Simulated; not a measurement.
# LiO2Ga, PBE: a self-consistent calculation at fixed positions

Program: an electronic-structure code (development build), plane waves with its own PAW datasets. The cell is a crystal's, with a point defect. It was generated, and needn't be a real material.

## Input

Lengths are in Å, energies in eV and positions fractional. Keys for the starting density, mixing and convergence are left out.

```yaml
crystal:
  lattice:
    - [2.956461, 0.00131, 0.036339]
    - [-1.477096, 2.632017, 0.045336]
    - [-1.417665, 0.998359, 4.822292]
  atoms:
    - { symbol: Li, position: [0.294198, 0.746655, 0.744207] }
    - { symbol: O, position: [0.726015, 0.235014, 0.307462] }
    - { symbol: Ga, position: [0.496659, 0.495732, 0.506496] }
    - { symbol: O, position: [0.016588, 0.988975, 0.005504] }
kpoints:
  mp_grid: { grid: [7, 7, 4], shift: [0.5, 0.5, 0.5] }
magnetization:
  spin_polarized: false
scf:
  occupations: { method: cold, width: 0.0149 }
  lower_state_search: "off"
hamiltonian:
  pseudopotentials: { kind: paw }
  xc: pbe
basis:
  ecutwfc: 420
```

## Result

- Free energy: -5117.0215 eV per cell, -1279.2554 eV per atom (its zero depends on the PAW datasets)
- Energy extrapolated to zero smearing: -5117.0214 eV per cell
- Valence electrons: 28
- k-points at the start of the run: 98
- Spin: not polarised

Electrons near each atom are the smooth valence density's integral over a sphere (radii in Å: Li 1.40, O 0.95, Ga 1.40). The spheres may overlap, only waves up to 11 Å⁻¹ are summed, and the values aren't ionic charges.

| Atom | Electrons |
|---|---|
| Li 1 | 4.00 |
| O 2 | 5.59 |
| Ga 3 | 12.67 |
| O 4 | 5.36 |

Long-wave Fourier components of the smooth valence density, as its integral over the cell times exp(-iG·r), in electrons:

| h k l | d, Å | Re | Im |
|---|---|---|---|
| 0 0 1 | 4.814 | -7.40 | -2.28 |
| 0 1 0 | 2.566 | -4.01 | -2.20 |
| 1 0 0 | 2.557 | -5.42 | 1.66 |
| 1 -1 -1 | 2.538 | -2.24 | -2.82 |
| 0 1 1 | 2.511 | 6.57 | 0.93 |
| 1 -1 0 | 2.425 | 6.29 | -0.37 |
| 0 0 2 | 2.407 | 7.22 | 1.42 |
| 1 0 -1 | 2.393 | 6.77 | -1.05 |
| 1 0 1 | 2.144 | 15.2 | -1.71 |
| 1 -1 -2 | 2.100 | 13.9 | 1.98 |
| 0 1 -1 | 2.078 | 14.5 | 2.24 |
| 0 1 2 | 1.994 | -2.13 | 1.34 |
| 1 -1 1 | 1.920 | -3.56 | 1.05 |
| 1 0 -2 | 1.881 | -1.33 | -1.18 |

This state isn't known to be the ground state.
